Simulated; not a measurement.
# La4Ni4O12, PBE +U: a self-consistent calculation at fixed positions

Program: an electronic-structure code (development build), plane waves with its own PAW datasets. The cell matches entry 2104129 of the Crystallography Open Database, at 0.990 times its volume per atom.

## Input

Lengths are in Å, energies in eV and positions fractional. Keys for the starting density, mixing and convergence are left out.

```yaml
crystal:
  lattice:
    - [0.0, 3.13988691, 8.73378731]
    - [5.43844505, 0.0, 0.0]
    - [0.0, -3.13988691, 4.36689365]
  atoms:
    - { symbol: La, position: [0.25, 0.0, 0.25] }
    - { symbol: La, position: [0.75, 0.5, 0.25] }
    - { symbol: La, position: [0.25, 0.5, 0.75] }
    - { symbol: La, position: [0.75, 0.0, 0.75] }
    - { symbol: Ni, position: [0.0, 0.0, 0.0] }
    - { symbol: Ni, position: [0.5, 0.5, 0.0] }
    - { symbol: Ni, position: [0.0, 0.5, 0.5] }
    - { symbol: Ni, position: [0.5, 0.0, 0.5] }
    - { symbol: O, position: [0.25, 0.5501, 0.25] }
    - { symbol: O, position: [0.75, 0.0501, 0.25] }
    - { symbol: O, position: [0.02505, 0.22495, 0.6999] }
    - { symbol: O, position: [0.52505, 0.72495, 0.6999] }
    - { symbol: O, position: [0.47495, 0.22495, 0.8001] }
    - { symbol: O, position: [0.97495, 0.72495, 0.8001] }
    - { symbol: O, position: [0.25, 0.9499, 0.75] }
    - { symbol: O, position: [0.75, 0.4499, 0.75] }
    - { symbol: O, position: [0.47495, 0.27505, 0.3001] }
    - { symbol: O, position: [0.97495, 0.77505, 0.3001] }
    - { symbol: O, position: [0.02505, 0.27505, 0.1999] }
    - { symbol: O, position: [0.52505, 0.77505, 0.1999] }
kpoints:
  mp_grid: { grid: [3, 4, 4], shift: [0.5, 0.5, 0.0] }
magnetization:
  spin_polarized: true
scf:
  occupations: { method: fermi_dirac }
hamiltonian:
  pseudopotentials: { kind: paw }
  xc: pbe
  hubbard:
    projectors: all-electron-ortho-atomic
    sites: [{ species: Ni, l: d, u_eff: 2.35 }]
basis:
  ecutwfc: 420
```

## Result

- Free energy: -55177.4833 eV per cell, -2758.8742 eV per atom (its zero depends on the PAW datasets)
- Energy extrapolated to zero smearing: -55177.4380 eV per cell
- Valence electrons: 188
- k-points at the start of the run: 14
- Spin: collinear
- Total spin moment of the cell: about 4.0 μB

Electrons near each atom are the smooth valence density's integral over a sphere (radii in Å: La 1.40, Ni 1.38, O 0.95). The spheres may overlap, only waves up to 11 Å⁻¹ are summed, and the values aren't ionic charges. The spin moments are the program's own, from other spheres that don't overlap.

| Atom | Electrons | Spin moment, μB |
|---|---|---|
| La 1 | 8.19 | 0.00 |
| La 2 | 8.19 | 0.00 |
| La 3 | 8.19 | 0.00 |
| La 4 | 8.19 | 0.00 |
| Ni 5 | 18.61 | 0.97 |
| Ni 6 | 18.61 | 0.97 |
| Ni 7 | 18.61 | 0.97 |
| Ni 8 | 18.61 | 0.97 |
| O 9 | 5.68 | -0.01 |
| O 10 | 5.68 | -0.01 |
| O 11 | 5.69 | -0.01 |
| O 12 | 5.69 | -0.01 |
| O 13 | 5.69 | -0.01 |
| O 14 | 5.69 | -0.01 |
| O 15 | 5.68 | -0.01 |
| O 16 | 5.68 | -0.01 |
| O 17 | 5.69 | -0.01 |
| O 18 | 5.69 | -0.01 |
| O 19 | 5.69 | -0.01 |
| O 20 | 5.69 | -0.01 |

Long-wave Fourier components of the smooth valence density, as its integral over the cell times exp(-iG·r), in electrons:

| h k l | d, Å | Re | Im |
|---|---|---|---|
| 1 1 1 | 3.824 | 54.6 | 0.00 |
| 1 -1 1 | 3.824 | 54.6 | 0.00 |
| 2 0 0 | 3.824 | 54.6 | 0.00 |
| 0 2 0 | 2.719 | 46.1 | 0.00 |
| 1 1 -1 | 2.719 | 46.1 | 0.00 |
| 1 -1 -1 | 2.719 | 46.1 | 0.00 |
| 3 1 1 | 2.689 | 48.9 | 0.00 |
| 3 -1 1 | 2.689 | 48.9 | 0.00 |
| 2 0 2 | 2.689 | 48.8 | 0.00 |
| 2 2 1 | 2.308 | 17.6 | 0.00 |
| 2 -2 1 | 2.308 | -17.6 | 0.00 |
| 3 1 0 | 2.308 | -17.6 | 0.00 |
| 3 -1 0 | 2.308 | 17.6 | 0.00 |
| 1 1 2 | 2.308 | -17.6 | 0.00 |

This state isn't known to be the ground state.
